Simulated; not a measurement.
# Ni2Pb2Cl2O8, PBEsol: a self-consistent calculation at fixed positions

Program: an electronic-structure code (development build), plane waves with its own PAW datasets. The cell is a known structure type with other elements put in, at an estimated volume. It was generated, and needn't be a real material.

## Input

Lengths are in Å, energies in eV and positions fractional. Keys for the starting density, mixing and convergence are left out.

```yaml
crystal:
  lattice:
    - [5.61654716, 0.0, 0.0]
    - [0.0, 9.33345562, 0.0]
    - [0.0, 0.0, 4.41571399]
  atoms:
    - { symbol: Ni, position: [0.0, 0.13176, 0.24821] }
    - { symbol: Ni, position: [0.5, 0.86824, 0.74821] }
    - { symbol: Pb, position: [0.5, 0.32266, 0.7156] }
    - { symbol: Pb, position: [0.0, 0.67734, 0.2156] }
    - { symbol: Cl, position: [0.5, 0.5359, 0.1625] }
    - { symbol: Cl, position: [0.0, 0.4641, 0.6625] }
    - { symbol: O, position: [0.0, 0.9567, 0.143] }
    - { symbol: O, position: [0.5, 0.0433, 0.643] }
    - { symbol: O, position: [0.2526, 0.2225, 0.139] }
    - { symbol: O, position: [0.2474, 0.7775, 0.639] }
    - { symbol: O, position: [0.7474, 0.2225, 0.139] }
    - { symbol: O, position: [0.7526, 0.7775, 0.639] }
    - { symbol: O, position: [0.0, 0.133, 0.622] }
    - { symbol: O, position: [0.5, 0.867, 0.122] }
kpoints:
  mp_grid: { grid: [3, 2, 4], shift: [0.0, 0.0, 0.5] }
magnetization:
  spin_polarized: false
scf:
  occupations: { method: cold, width: 0.0504 }
  lower_state_search: "off"
hamiltonian:
  pseudopotentials: { kind: paw }
  xc: pbesol
basis:
  ecutwfc: 420
```

## Result

- Free energy: -41709.3333 eV per cell, -2979.2381 eV per atom (its zero depends on the PAW datasets)
- Energy extrapolated to zero smearing: -41709.3346 eV per cell
- Valence electrons: 126
- k-points at the start of the run: 8
- Spin: not polarised

Electrons near each atom are the smooth valence density's integral over a sphere (radii in Å: Ni 1.38, Pb 1.40, Cl 1.28, O 0.95). The spheres may overlap, only waves up to 11 Å⁻¹ are summed, and the values aren't ionic charges.

| Atom | Electrons |
|---|---|
| Ni 1 | 19.81 |
| Ni 2 | 19.81 |
| Pb 3 | 11.70 |
| Pb 4 | 11.70 |
| Cl 5 | 6.13 |
| Cl 6 | 6.13 |
| O 7 | 5.43 |
| O 8 | 5.43 |
| O 9 | 5.47 |
| O 10 | 5.47 |
| O 11 | 5.47 |
| O 12 | 5.47 |
| O 13 | 5.45 |
| O 14 | 5.45 |

Long-wave Fourier components of the smooth valence density, as its integral over the cell times exp(-iG·r), in electrons:

| h k l | d, Å | Re | Im |
|---|---|---|---|
| 0 1 0 | 9.334 | 22.4 | 0.00 |
| 1 1 0 | 4.812 | 0.00 | -11.4 |
| 1 -1 0 | 4.812 | 0.00 | 11.4 |
| 0 2 0 | 4.667 | -17.5 | 0.00 |
| 0 1 1 | 3.991 | -11.7 | -1.26 |
| 0 1 -1 | 3.991 | 11.7 | -1.26 |
| 1 2 0 | 3.589 | 0.00 | -42.8 |
| 1 -2 0 | 3.589 | 0.00 | 42.8 |
| 1 0 1 | 3.471 | -1.57 | -38.1 |
| 1 0 -1 | 3.471 | -1.57 | 38.1 |
| 1 1 1 | 3.254 | 3.62 | -20.7 |
| 1 1 -1 | 3.254 | 3.62 | 20.7 |
| 1 -1 1 | 3.254 | 3.62 | -20.7 |
| 1 -1 -1 | 3.254 | 3.62 | 20.7 |

This state isn't known to be the ground state.
